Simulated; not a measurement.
# Sr2Cu6P5, r2SCAN: a self-consistent calculation at fixed positions

Program: an electronic-structure code (development build), plane waves with its own PAW datasets. The cell is strained, with displaced atoms. It was generated, and needn't be a real material.

## Input

Lengths are in Å, energies in eV and positions fractional. Keys for the starting density, mixing and convergence are left out.

```yaml
crystal:
  lattice:
    - [0.001685, 4.096388, -0.037177]
    - [4.102457, 0.001685, -0.062406]
    - [2.238928, 2.160353, -12.339817]
  atoms:
    - { symbol: Sr, position: [0.32389, 0.336247, 0.301672] }
    - { symbol: Sr, position: [0.632739, 0.649883, 0.708035] }
    - { symbol: Cu, position: [0.024587, 0.578771, 0.905327] }
    - { symbol: Cu, position: [0.540961, 0.040279, 0.891158] }
    - { symbol: Cu, position: [0.962711, 0.397972, 0.095573] }
    - { symbol: Cu, position: [0.484683, 0.940498, 0.104229] }
    - { symbol: Cu, position: [0.767198, 0.256458, 0.491767] }
    - { symbol: Cu, position: [0.222145, 0.77324, 0.493186] }
    - { symbol: P, position: [0.493116, 0.482611, 0.003423] }
    - { symbol: P, position: [0.092654, 0.073309, 0.789587] }
    - { symbol: P, position: [0.90064, 0.903521, 0.212036] }
    - { symbol: P, position: [0.191116, 0.190555, 0.604226] }
    - { symbol: P, position: [0.811026, 0.784609, 0.389091] }
kpoints:
  mp_grid: { grid: [5, 5, 2], shift: [0.0, 0.5, 0.5] }
magnetization:
  spin_polarized: false
scf:
  occupations: { method: fermi_dirac }
  lower_state_search: "off"
hamiltonian:
  pseudopotentials: { kind: paw }
  xc: r2scan
basis:
  ecutwfc: 500
```

## Result

- Free energy: -50699.7947 eV per cell, -3899.9842 eV per atom (its zero depends on the PAW datasets)
- Energy extrapolated to zero smearing: -50699.7582 eV per cell
- Valence electrons: 159
- k-points at the start of the run: 25
- Spin: not polarised

Electrons near each atom are the smooth valence density's integral over a sphere (radii in Å: Sr 1.40, Cu 1.40, P 1.39). The spheres may overlap, only waves up to 11 Å⁻¹ are summed, and the values aren't ionic charges.

| Atom | Electrons |
|---|---|
| Sr 1 | 8.17 |
| Sr 2 | 8.18 |
| Cu 3 | 18.84 |
| Cu 4 | 18.71 |
| Cu 5 | 18.87 |
| Cu 6 | 18.73 |
| Cu 7 | 18.73 |
| Cu 8 | 18.71 |
| P 9 | 4.91 |
| P 10 | 4.84 |
| P 11 | 4.87 |
| P 12 | 4.73 |
| P 13 | 4.92 |

Long-wave Fourier components of the smooth valence density, as its integral over the cell times exp(-iG·r), in electrons:

| h k l | d, Å | Re | Im |
|---|---|---|---|
| 0 0 1 | 12.284 | 17.0 | -1.53 |
| 0 0 2 | 6.142 | 41.7 | 4.29 |
| 0 0 3 | 4.095 | -42.1 | -6.01 |
| 0 1 1 | 4.065 | -8.58 | 0.23 |
| 1 0 1 | 4.052 | -7.81 | 1.84 |
| 1 0 0 | 4.028 | 1.57 | 2.99 |
| 0 1 0 | 4.025 | 2.13 | -0.42 |
| 0 1 2 | 3.712 | -6.37 | -1.33 |
| 1 0 2 | 3.690 | 10.1 | 2.41 |
| 1 0 -1 | 3.637 | -1.25 | 4.73 |
| 0 1 -1 | 3.623 | 6.34 | 0.21 |
| 0 1 3 | 3.197 | -16.7 | -0.94 |
| 1 0 3 | 3.175 | 2.07 | -0.70 |
| 1 0 -2 | 3.119 | 6.36 | -0.31 |

This state isn't known to be the ground state.
